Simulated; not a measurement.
# Sr2MoO4, PBE with spin-orbit coupling: a self-consistent calculation at fixed positions

Program: an electronic-structure code (development build), plane waves with its own PAW datasets. The cell is a known structure type with other elements put in, at an estimated volume. It was generated, and needn't be a real material.

## Input

Lengths are in Å, energies in eV and positions fractional. Keys for the starting density, mixing and convergence are left out.

```yaml
crystal:
  lattice:
    - [0.0, 3.907958, 0.0]
    - [3.907958, 0.0, 0.0]
    - [1.953979, 1.953979, -6.415106]
  atoms:
    - { symbol: Sr, position: [0.35438, 0.35438, 0.29124] }
    - { symbol: Sr, position: [0.64562, 0.64562, 0.70876] }
    - { symbol: Mo, position: [0.0, 0.0, 0.0], spin: 2, spin_axis: [0.27974, 0.27974, -0.91842] }
    - { symbol: O, position: [0.5, 0.0, 0.0] }
    - { symbol: O, position: [0.0, 0.5, 0.0] }
    - { symbol: O, position: [0.15778, 0.15778, 0.68444] }
    - { symbol: O, position: [0.84222, 0.84222, 0.31556] }
kpoints:
  mp_grid: { grid: [5, 5, 3], shift: [0.0, 0.0, 0.5] }
magnetization:
  noncollinear: true
  spin_orbit: true
scf:
  occupations: { method: fermi_dirac }
hamiltonian:
  pseudopotentials: { kind: paw_fr }
  xc: pbe
basis:
  ecutwfc: 420
```

## Result

- Free energy: -14324.0016 eV per cell, -2046.2859 eV per atom (its zero depends on the PAW datasets)
- Energy extrapolated to zero smearing: -14323.9491 eV per cell
- Valence electrons: 58
- k-points at the start of the run: 24
- Spin: spinor wavefunctions
- Total spin moment of the cell: about (0.0, 0.0, 0.0) μB

Electrons near each atom are the smooth valence density's integral over a sphere (radii in Å: Sr 1.40, Mo 1.40, O 0.95). The spheres may overlap, only waves up to 11 Å⁻¹ are summed, and the values aren't ionic charges. The spin moments are the program's own, under a smooth weight round each atom that overlaps its neighbours', so an atom can show some of a neighbour's spin and they needn't add up to the total.

| Atom | Electrons | Spin moment (x, y, z), μB |
|---|---|---|
| Sr 1 | 8.09 | 0.00, 0.00, 0.00 |
| Sr 2 | 8.09 | 0.00, 0.00, 0.00 |
| Mo 3 | 13.57 | 0.00, 0.00, -0.02 |
| O 4 | 5.81 | 0.00, 0.00, 0.00 |
| O 5 | 5.81 | 0.00, 0.00, 0.00 |
| O 6 | 5.66 | 0.00, 0.00, 0.00 |
| O 7 | 5.66 | 0.00, 0.00, 0.00 |

Long-wave Fourier components of the smooth valence density, as its integral over the cell times exp(-iG·r), in electrons:

| h k l | d, Å | Re | Im |
|---|---|---|---|
| 0 0 1 | 6.415 | 14.6 | 0.00 |
| 0 1 0 | 3.738 | 7.67 | 0.00 |
| 0 1 1 | 3.738 | 7.67 | 0.00 |
| 1 0 0 | 3.738 | 7.67 | 0.00 |
| 1 0 1 | 3.738 | 7.67 | 0.00 |
| 0 0 2 | 3.208 | 2.28 | 0.00 |
| 0 1 2 | 2.885 | 6.74 | 0.00 |
| 0 1 -1 | 2.885 | 6.74 | 0.00 |
| 1 0 2 | 2.885 | 6.74 | 0.00 |
| 1 0 -1 | 2.885 | 6.74 | 0.00 |
| 1 1 1 | 2.763 | 15.5 | 0.00 |
| 1 -1 0 | 2.763 | 15.5 | 0.00 |
| 1 1 0 | 2.538 | -6.81 | 0.00 |
| 1 1 2 | 2.538 | -6.81 | 0.00 |

This state isn't known to be the ground state.
